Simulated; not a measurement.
# Te2N2Ca4, PBE: a self-consistent calculation at fixed positions

Program: an electronic-structure code (development build), plane waves with its own PAW datasets. The cell is a known structure type with other elements put in, at an estimated volume. It was generated, and needn't be a real material.

## Input

Lengths are in Å, energies in eV and positions fractional. Keys for the starting density, mixing and convergence are left out.

```yaml
crystal:
  lattice:
    - [1.828229, 3.166582, 0.0]
    - [-1.828229, 3.166582, 0.0]
    - [0.0, 0.0, 20.919416]
  atoms:
    - { symbol: Te, position: [0.3333, 0.3334, 0.75] }
    - { symbol: Te, position: [0.6666, 0.6667, 0.25] }
    - { symbol: "N", position: [0.0, 0.0, 0.0] }
    - { symbol: "N", position: [0.0, 0.0, 0.5] }
    - { symbol: Ca, position: [0.3333, 0.3334, 0.0826] }
    - { symbol: Ca, position: [0.6666, 0.6667, 0.5826] }
    - { symbol: Ca, position: [0.3333, 0.3334, 0.4174] }
    - { symbol: Ca, position: [0.6667, 0.6667, 0.9174] }
kpoints:
  mp_grid: { grid: [6, 6, 1], shift: [0.0, 0.0, 0.0] }
magnetization:
  spin_polarized: false
scf:
  occupations: { method: fermi_dirac }
  lower_state_search: "off"
hamiltonian:
  pseudopotentials: { kind: paw }
  xc: pbe
basis:
  ecutwfc: 420
```

## Result

- Free energy: -21997.0699 eV per cell, -2749.6337 eV per atom (its zero depends on the PAW datasets)
- Energy extrapolated to zero smearing: -21996.9821 eV per cell
- Valence electrons: 82
- k-points at the start of the run: 20
- Spin: not polarised

Electrons near each atom are the smooth valence density's integral over a sphere (radii in Å: Te 1.40, N 1.02, Ca 1.40). The spheres may overlap, only waves up to 11 Å⁻¹ are summed, and the values aren't ionic charges.

| Atom | Electrons |
|---|---|
| Te 1 | 13.88 |
| Te 2 | 13.88 |
| N 3 | 4.48 |
| N 4 | 4.48 |
| Ca 5 | 8.35 |
| Ca 6 | 8.35 |
| Ca 7 | 8.35 |
| Ca 8 | 8.35 |

Long-wave Fourier components of the smooth valence density, as its integral over the cell times exp(-iG·r), in electrons:

| h k l | d, Å | Re | Im |
|---|---|---|---|
| 0 0 2 | 10.460 | -1.54 | 0.00 |
| 0 0 4 | 5.230 | 21.1 | 0.00 |
| 0 0 6 | 3.487 | -37.9 | 0.00 |
| 0 1 0 | 3.167 | -14.2 | 0.01 |
| 1 0 0 | 3.167 | -14.2 | 0.00 |
| 1 1 0 | 3.167 | -14.2 | 0.00 |
| 0 1 1 | 3.131 | 6.83 | 0.00 |
| 0 1 -1 | 3.131 | -6.83 | 0.00 |
| 1 0 1 | 3.131 | 6.83 | 0.01 |
| 1 0 -1 | 3.131 | -6.83 | 0.00 |
| 1 1 1 | 3.131 | -6.84 | 0.00 |
| 1 1 -1 | 3.131 | 6.83 | 0.00 |
| 0 1 2 | 3.031 | 10.6 | 0.00 |
| 0 1 -2 | 3.031 | 10.6 | 0.00 |

This state isn't known to be the ground state.
